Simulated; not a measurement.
# Tl4Ca2O8, a composed functional: a self-consistent calculation at fixed positions

Program: an electronic-structure code (development build), plane waves with its own PAW datasets. The cell matches entry 1000379 of the Crystallography Open Database, at 0.997 times its volume per atom.

## Input

Lengths are in Å, energies in eV and positions fractional. Keys for the starting density, mixing and convergence are left out.

```yaml
crystal:
  lattice:
    - [3.322648, 0.0, 0.0]
    - [1.661324, -5.506274, 0.0]
    - [0.0, 0.0, -10.470014]
  atoms:
    - { symbol: Tl, position: [0.3652, 0.2696, 0.9275] }
    - { symbol: Tl, position: [0.6348, 0.7304, 0.4275] }
    - { symbol: Tl, position: [0.6348, 0.7304, 0.0725] }
    - { symbol: Tl, position: [0.3652, 0.2696, 0.5725] }
    - { symbol: Ca, position: [0.1076, 0.7848, 0.75] }
    - { symbol: Ca, position: [0.8924, 0.2152, 0.25] }
    - { symbol: O, position: [0.287, 0.426, 0.372] }
    - { symbol: O, position: [0.713, 0.574, 0.872] }
    - { symbol: O, position: [0.713, 0.574, 0.628] }
    - { symbol: O, position: [0.287, 0.426, 0.128] }
    - { symbol: O, position: [0.0, 0.0, 0.0] }
    - { symbol: O, position: [0.0, 0.0, 0.5] }
    - { symbol: O, position: [0.461, 0.078, 0.75] }
    - { symbol: O, position: [0.539, 0.922, 0.25] }
kpoints:
  mp_grid: { grid: [6, 3, 2], shift: [0.5, 0.5, 0.0] }
magnetization:
  spin_polarized: false
scf:
  occupations: { method: fermi_dirac }
  lower_state_search: "off"
hamiltonian:
  pseudopotentials: { kind: paw }
  xc: { exchange: { rpw86: 0.72, rpbe: 0.28 }, correlation: lyp }
basis:
  ecutwfc: 420
```

## Result

- Free energy: -54217.2043 eV per cell, -3872.6574 eV per atom (its zero depends on the PAW datasets)
- Energy extrapolated to zero smearing: -54217.2004 eV per cell
- Valence electrons: 120
- k-points at the start of the run: 18
- Spin: not polarised

Electrons near each atom are the smooth valence density's integral over a sphere (radii in Å: Tl 1.40, Ca 1.40, O 0.95). The spheres may overlap, only waves up to 11 Å⁻¹ are summed, and the values aren't ionic charges.

| Atom | Electrons |
|---|---|
| Tl 1 | 11.29 |
| Tl 2 | 11.29 |
| Tl 3 | 11.29 |
| Tl 4 | 11.29 |
| Ca 5 | 8.63 |
| Ca 6 | 8.63 |
| O 7 | 5.60 |
| O 8 | 5.60 |
| O 9 | 5.60 |
| O 10 | 5.60 |
| O 11 | 5.61 |
| O 12 | 5.61 |
| O 13 | 5.68 |
| O 14 | 5.68 |

Long-wave Fourier components of the smooth valence density, as its integral over the cell times exp(-iG·r), in electrons:

| h k l | d, Å | Re | Im |
|---|---|---|---|
| 0 1 0 | 5.506 | -0.53 | 0.00 |
| 0 0 2 | 5.235 | 8.22 | 0.00 |
| 0 1 1 | 4.873 | 0.24 | 0.00 |
| 0 1 -1 | 4.873 | -0.24 | 0.00 |
| 0 1 2 | 3.794 | -3.63 | 0.00 |
| 0 1 -2 | 3.794 | -3.63 | 0.00 |
| 1 0 0 | 3.181 | -14.0 | 0.00 |
| 1 1 0 | 3.181 | -14.0 | 0.00 |
| 1 0 1 | 3.044 | 5.73 | 0.00 |
| 1 0 -1 | 3.044 | -5.73 | 0.00 |
| 1 1 1 | 3.044 | -5.73 | 0.00 |
| 1 1 -1 | 3.044 | 5.73 | 0.00 |
| 0 1 3 | 2.948 | 27.6 | 0.00 |
| 0 1 -3 | 2.948 | -27.6 | 0.00 |

This state isn't known to be the ground state.
